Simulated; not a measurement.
# Ru2HoSi2, r2SCAN: a self-consistent calculation at fixed positions

Program: an electronic-structure code (development build), plane waves with its own PAW datasets. The cell matches entry 1539434 of the Crystallography Open Database, at 0.988 times its volume per atom.

## Input

Lengths are in Å, energies in eV and positions fractional. Keys for the starting density, mixing and convergence are left out.

```yaml
crystal:
  lattice:
    - [-2.05357714, 2.05357714, 4.73358493]
    - [2.05357714, -2.05357714, 4.73358493]
    - [2.05357714, 2.05357714, -4.73358493]
  atoms:
    - { symbol: Ru, position: [0.75, 0.25, 0.5], spin: 2.0 }
    - { symbol: Ru, position: [0.25, 0.75, 0.5], spin: 2.0 }
    - { symbol: Ho, position: [0.0, 0.0, 0.0], spin: 4.0 }
    - { symbol: Si, position: [0.375, 0.375, 0.0] }
    - { symbol: Si, position: [0.625, 0.625, 0.0] }
kpoints:
  mp_grid: { grid: [5, 5, 6], shift: [0.0, 0.0, 0.0] }
magnetization:
  spin_polarized: true
scf:
  occupations: { method: methfessel_paxton, width: 0.0703 }
hamiltonian:
  pseudopotentials: { kind: paw }
  xc: r2scan
basis:
  ecutwfc: 500
```

## Result

- Free energy: -24396.2102 eV per cell, -4879.2420 eV per atom (its zero depends on the PAW datasets)
- Energy extrapolated to zero smearing: -24396.2104 eV per cell
- Valence electrons: 61
- k-points at the start of the run: 76 (the crystal's symmetry wasn't imposed)
- Spin: collinear
- Total spin moment of the cell: about 4.1 μB

Electrons near each atom are the smooth valence density's integral over a sphere (radii in Å: Ru 1.40, Ho 1.40, Si 1.40). The spheres may overlap, only waves up to 11 Å⁻¹ are summed, and the values aren't ionic charges. The spin moments are the program's own, from other spheres that don't overlap.

| Atom | Electrons | Spin moment, μB |
|---|---|---|
| Ru 1 | 15.56 | 0.01 |
| Ru 2 | 15.56 | 0.01 |
| Ho 3 | 18.77 | 4.01 |
| Si 4 | 4.11 | 0.00 |
| Si 5 | 4.11 | 0.00 |

Long-wave Fourier components of the smooth valence density, as its integral over the cell times exp(-iG·r), in electrons:

| h k l | d, Å | Re | Im |
|---|---|---|---|
| 1 1 -1 | 4.734 | -8.99 | 0.00 |
| 0 1 0 | 3.768 | 12.8 | 0.00 |
| 0 1 -1 | 3.768 | 12.8 | 0.00 |
| 1 0 0 | 3.768 | 12.8 | 0.00 |
| 1 0 -1 | 3.768 | 12.8 | 0.00 |
| 0 0 1 | 2.904 | -3.74 | 0.00 |
| 1 -1 0 | 2.904 | -3.75 | 0.00 |
| 1 2 -2 | 2.502 | 12.4 | 0.00 |
| 1 2 -1 | 2.502 | 12.4 | 0.00 |
| 2 1 -1 | 2.502 | 12.4 | 0.00 |
| 2 1 -2 | 2.502 | 12.4 | 0.00 |
| 0 2 -1 | 2.475 | 27.2 | 0.00 |
| 1 1 0 | 2.475 | 27.2 | 0.00 |
| 1 1 -2 | 2.475 | 27.2 | 0.00 |

This state isn't known to be the ground state. An open f shell has many self-consistent states, and a run often ends in a higher one.
